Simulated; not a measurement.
# SeO2Gd2, a composed functional: a self-consistent calculation at fixed positions

Program: an electronic-structure code (development build), plane waves with its own PAW datasets. The cell matches entry 2310835 of the Crystallography Open Database, at 1.048 times its volume per atom.

## Input

Lengths are in Å, energies in eV and positions fractional. Keys for the starting density, mixing and convergence are left out.

```yaml
crystal:
  lattice:
    - [3.933998, 0.0, 0.0]
    - [-1.966999, 3.406946, 0.0]
    - [0.0, 0.0, 6.961947]
  atoms:
    - { symbol: Se, position: [0.0, 0.0, 0.0] }
    - { symbol: O, position: [0.3333, 0.6667, 0.62] }
    - { symbol: O, position: [0.6667, 0.3333, 0.38] }
    - { symbol: Gd, position: [0.3333, 0.6667, 0.29] }
    - { symbol: Gd, position: [0.6667, 0.3333, 0.71] }
kpoints:
  mp_grid: { grid: [5, 5, 3], shift: [0.0, 0.0, 0.0] }
magnetization:
  spin_polarized: false
scf:
  occupations: { method: fermi_dirac }
  lower_state_search: standard
hamiltonian:
  pseudopotentials: { kind: paw }
  xc: { exchange: r2scan, correlation: pbe }
basis:
  ecutwfc: 500
```

## Result

- Free energy: -25299.3006 eV per cell, -5059.8601 eV per atom (its zero depends on the PAW datasets)
- Energy extrapolated to zero smearing: -25299.1649 eV per cell
- Valence electrons: 64
- k-points at the start of the run: 38 (the crystal's symmetry wasn't imposed)
- Spin: not polarised

Electrons near each atom are the smooth valence density's integral over a sphere (radii in Å: Se 1.40, O 0.95, Gd 1.40). The spheres may overlap, only waves up to 11 Å⁻¹ are summed, and the values aren't ionic charges.

| Atom | Electrons |
|---|---|
| Se 1 | 15.14 |
| O 2 | 5.72 |
| O 3 | 5.72 |
| Gd 4 | 15.76 |
| Gd 5 | 15.76 |

Long-wave Fourier components of the smooth valence density, as its integral over the cell times exp(-iG·r), in electrons:

| h k l | d, Å | Re | Im |
|---|---|---|---|
| 0 0 1 | 6.962 | -1.43 | 0.00 |
| 0 0 2 | 3.481 | -7.89 | 0.00 |
| 0 1 0 | 3.407 | -4.71 | 0.00 |
| 1 0 0 | 3.407 | -4.71 | 0.00 |
| 1 -1 0 | 3.407 | -4.73 | 0.00 |
| 0 1 1 | 3.060 | 29.5 | 0.00 |
| 0 1 -1 | 3.060 | 4.87 | 0.00 |
| 1 0 1 | 3.060 | 4.86 | 0.00 |
| 1 0 -1 | 3.060 | 29.5 | 0.00 |
| 1 -1 1 | 3.060 | 29.5 | 0.00 |
| 1 -1 -1 | 3.060 | 4.90 | 0.00 |
| 0 1 2 | 2.435 | 16.1 | 0.00 |
| 0 1 -2 | 2.435 | 17.0 | 0.00 |
| 1 0 2 | 2.435 | 17.0 | 0.00 |

This state isn't known to be the ground state.
